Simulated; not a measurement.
# NCH5, BLYP: a self-consistent calculation at fixed positions

Program: an electronic-structure code (development build), plane waves with its own PAW datasets. The system is an isolated atom, molecule or cluster in a periodic box.

## Input

Lengths are in Å, energies in eV and positions fractional. Keys for the starting density, mixing and convergence are left out.

```yaml
crystal:
  lattice:
    - [11.12787, 0.0, 0.0]
    - [0.0, 10.077369, 0.0]
    - [0.0, 0.0, 10.586927]
  atoms:
    - { symbol: "N", position: [0.459725893, 0.490810151, 0.553956348] }
    - { symbol: C, position: [0.548713825, 0.501593349, 0.450185973] }
    - { symbol: H, position: [0.375936477, 0.450485644, 0.513131836] }
    - { symbol: H, position: [0.481294814, 0.415125426, 0.604854914] }
    - { symbol: H, position: [0.543111301, 0.420221367, 0.402293211] }
    - { symbol: H, position: [0.624063523, 0.502162587, 0.505008781] }
    - { symbol: H, position: [0.53800648, 0.584874574, 0.395145086] }
kpoints:
  mp_grid: { grid: [1, 1, 1], shift: [0.0, 0.0, 0.0] }
magnetization:
  spin_polarized: false
scf:
  occupations: { method: fermi_dirac }
  lower_state_search: "off"
hamiltonian:
  pseudopotentials: { kind: paw }
  xc: blyp
basis:
  ecutwfc: 420
```

## Result

- Free energy: -716.8088 eV per cell, -102.4013 eV per atom (its zero depends on the PAW datasets)
- Energy extrapolated to zero smearing: -716.8088 eV per cell
- Valence electrons: 14
- k-points at the start of the run: 1
- Spin: not polarised

Electrons near each atom are the smooth valence density's integral over a sphere (radii in Å: N 1.02, C 1.06, H 0.66). The spheres may overlap, only waves up to 11 Å⁻¹ are summed, and the values aren't ionic charges.

| Atom | Electrons |
|---|---|
| N 1 | 5.40 |
| C 2 | 4.95 |
| H 3 | 0.84 |
| H 4 | 1.08 |
| H 5 | 1.07 |
| H 6 | 0.98 |
| H 7 | 0.96 |

Long-wave Fourier components of the smooth valence density, as its integral over the cell times exp(-iG·r), in electrons:

| h k l | d, Å | Re | Im |
|---|---|---|---|
| 1 0 0 | 11.128 | -12.6 | 0.28 |
| 0 0 1 | 10.587 | -12.4 | 0.07 |
| 0 1 0 | 10.077 | -13.0 | -0.82 |
| 1 0 1 | 7.670 | 12.3 | -0.31 |
| 1 0 -1 | 7.670 | 9.97 | -0.15 |
| 1 1 0 | 7.470 | 11.4 | 0.47 |
| 1 -1 0 | 7.470 | 12.0 | -0.98 |
| 0 1 1 | 7.299 | 11.9 | 0.60 |
| 0 1 -1 | 7.299 | 11.3 | 0.86 |
| 1 1 1 | 6.103 | -11.5 | -0.35 |
| 1 1 -1 | 6.103 | -8.74 | -0.51 |
| 1 -1 1 | 6.103 | -11.4 | 1.04 |
| 1 -1 -1 | 6.103 | -9.89 | 0.68 |
| 2 0 0 | 5.564 | 9.14 | -0.40 |

This state isn't known to be the ground state.
